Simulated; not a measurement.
# Ti2O4, a composed functional: a self-consistent calculation at fixed positions

Program: an electronic-structure code (development build), plane waves with its own PAW datasets. The cell is strained, with displaced atoms. It was generated, and needn't be a real material.

## Input

Lengths are in Å, energies in eV and positions fractional. Keys for the starting density, mixing and convergence are left out.

```yaml
crystal:
  lattice:
    - [-1.77591191, 1.9551059, 4.79499899]
    - [2.0626973, -1.76625128, 4.83392415]
    - [1.74728256, 1.73762193, -4.71993375]
  atoms:
    - { symbol: Ti, position: [0.02685282, 0.99408737, 0.01220947] }
    - { symbol: Ti, position: [0.79124419, 0.27634256, 0.5545389] }
    - { symbol: O, position: [0.20255415, 0.14744573, 0.98776462] }
    - { symbol: O, position: [0.9238533, 0.41348977, 0.50130932] }
    - { symbol: O, position: [0.58326403, 0.07786675, 0.51231016] }
    - { symbol: O, position: [0.83422107, 0.80762007, 0.97303061] }
kpoints:
  mp_grid: { grid: [3, 3, 4], shift: [0, 0, 0] }
magnetization:
  spin_polarized: false
scf:
  occupations: { method: fermi_dirac }
hamiltonian:
  pseudopotentials: { kind: paw }
  xc: { exchange: pbe, correlation: pbe, exx: { coeff: 0.327 } }
total_charge: 2
basis:
  ecutwfc: 420
```

## Result

The hybrid ran on the mesh above. Its free energy and density were then corrected to a 5×5×7 mesh, by adding the change that a PBE run showed between the two meshes.

- Free energy: -7283.9012 eV per cell, -1213.9835 eV per atom (its zero depends on the PAW datasets)
- Valence electrons: 46
- k-points at the start of the run: 19
- Spin: not polarised

Electrons near each atom are the smooth valence density's integral over a sphere (radii in Å: Ti 1.40, O 0.95). The spheres may overlap, only waves up to 11 Å⁻¹ are summed, and the values aren't ionic charges.

| Atom | Electrons |
|---|---|
| Ti 1 | 12.69 |
| Ti 2 | 13.00 |
| O 3 | 5.75 |
| O 4 | 5.88 |
| O 5 | 5.72 |
| O 6 | 5.77 |

Long-wave Fourier components of the smooth valence density, as its integral over the cell times exp(-iG·r), in electrons:

| h k l | d, Å | Re | Im |
|---|---|---|---|
| 1 1 -1 | 4.805 | -0.15 | 1.10 |
| 0 1 0 | 3.612 | 11.4 | -11.7 |
| 1 0 0 | 3.493 | 13.5 | 10.4 |
| 1 0 -1 | 3.467 | 12.6 | -13.8 |
| 0 1 -1 | 3.399 | 10.8 | 12.8 |
| 1 -1 0 | 2.672 | -0.41 | -2.36 |
| 0 0 1 | 2.627 | 0.27 | 3.02 |
| 1 2 -1 | 2.526 | 0.41 | -2.34 |
| 2 1 -1 | 2.469 | -3.78 | 2.31 |
| 2 2 -2 | 2.402 | 5.78 | -1.32 |
| 2 1 -2 | 2.381 | -0.80 | -0.01 |
| 1 1 0 | 2.376 | 2.76 | -3.34 |
| 1 2 -2 | 2.372 | -2.03 | 2.59 |
| 0 2 -1 | 2.348 | 3.91 | -0.05 |

This state isn't known to be the ground state.
